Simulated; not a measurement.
# Pd2F6, r2SCAN: a self-consistent calculation at fixed positions

Program: an electronic-structure code (development build), plane waves with its own PAW datasets. The cell is a known structure type with other elements put in, then strained and with its atoms displaced. It was generated, and needn't be a real material.

## Input

Lengths are in Å, energies in eV and positions fractional. Keys for the starting density, mixing and convergence are left out.

```yaml
crystal:
  lattice:
    - [4.90649, 0.016812, 0.100663]
    - [-2.438685, 4.379155, -0.14884]
    - [0.085642, -3.032779, 4.855911]
  atoms:
    - { symbol: Pd, position: [0.010895, 0.995036, 0.979224] }
    - { symbol: Pd, position: [0.480571, 0.078676, 0.533024] }
    - { symbol: F, position: [0.277564, 0.165155, 0.744451] }
    - { symbol: F, position: [0.557568, 0.843751, 0.714778] }
    - { symbol: F, position: [0.852436, 0.471671, 0.741198] }
    - { symbol: F, position: [0.678071, 0.753833, 0.222373] }
    - { symbol: F, position: [0.366754, 0.08291, 0.239916] }
    - { symbol: F, position: [0.091728, 0.500782, 0.24073] }
kpoints:
  mp_grid: { grid: [4, 5, 4], shift: [0.0, 0.5, 0.5] }
magnetization:
  spin_polarized: false
scf:
  occupations: { method: fermi_dirac, width: 0.049 }
  lower_state_search: "off"
hamiltonian:
  pseudopotentials: { kind: paw }
  xc: r2scan
basis:
  ecutwfc: 500
```

## Result

- Free energy: -18818.6495 eV per cell, -2352.3312 eV per atom (its zero depends on the PAW datasets)
- Energy extrapolated to zero smearing: -18818.6348 eV per cell
- Valence electrons: 78
- k-points at the start of the run: 40
- Spin: not polarised

Electrons near each atom are the smooth valence density's integral over a sphere (radii in Å: Pd 1.40, F 0.96). The spheres may overlap, only waves up to 11 Å⁻¹ are summed, and the values aren't ionic charges.

| Atom | Electrons |
|---|---|
| Pd 1 | 17.13 |
| Pd 2 | 19.30 |
| F 3 | 7.09 |
| F 4 | 6.66 |
| F 5 | 6.87 |
| F 6 | 6.62 |
| F 7 | 6.79 |
| F 8 | 6.66 |

Long-wave Fourier components of the smooth valence density, as the integral over the cell of the density times exp(-iG·r), in electrons:

| h k l | d, Å | Re | Im |
|---|---|---|---|
| 0 0 1 | 4.784 | 0.24 | 4.66 |
| 0 1 -1 | 4.247 | -4.35 | 1.34 |
| 1 0 0 | 4.130 | -4.66 | -3.84 |
| 1 -1 0 | 4.026 | 0.40 | -11.0 |
| 1 -1 1 | 3.762 | 28.3 | 4.79 |
| 0 1 0 | 3.668 | 24.1 | -3.75 |
| 1 0 -1 | 3.663 | 28.8 | 2.92 |
| 0 1 -2 | 2.840 | 19.0 | -3.42 |
| 1 0 1 | 2.772 | 19.1 | -1.50 |
| 1 -1 -1 | 2.671 | 15.9 | 4.77 |
| 1 1 -1 | 2.520 | 11.3 | -5.09 |
| 1 -2 1 | 2.502 | -3.67 | 9.44 |
| 2 -1 0 | 2.452 | 4.10 | 3.37 |
| 1 -1 2 | 2.447 | 3.82 | 1.57 |

This state isn't known to be the ground state.
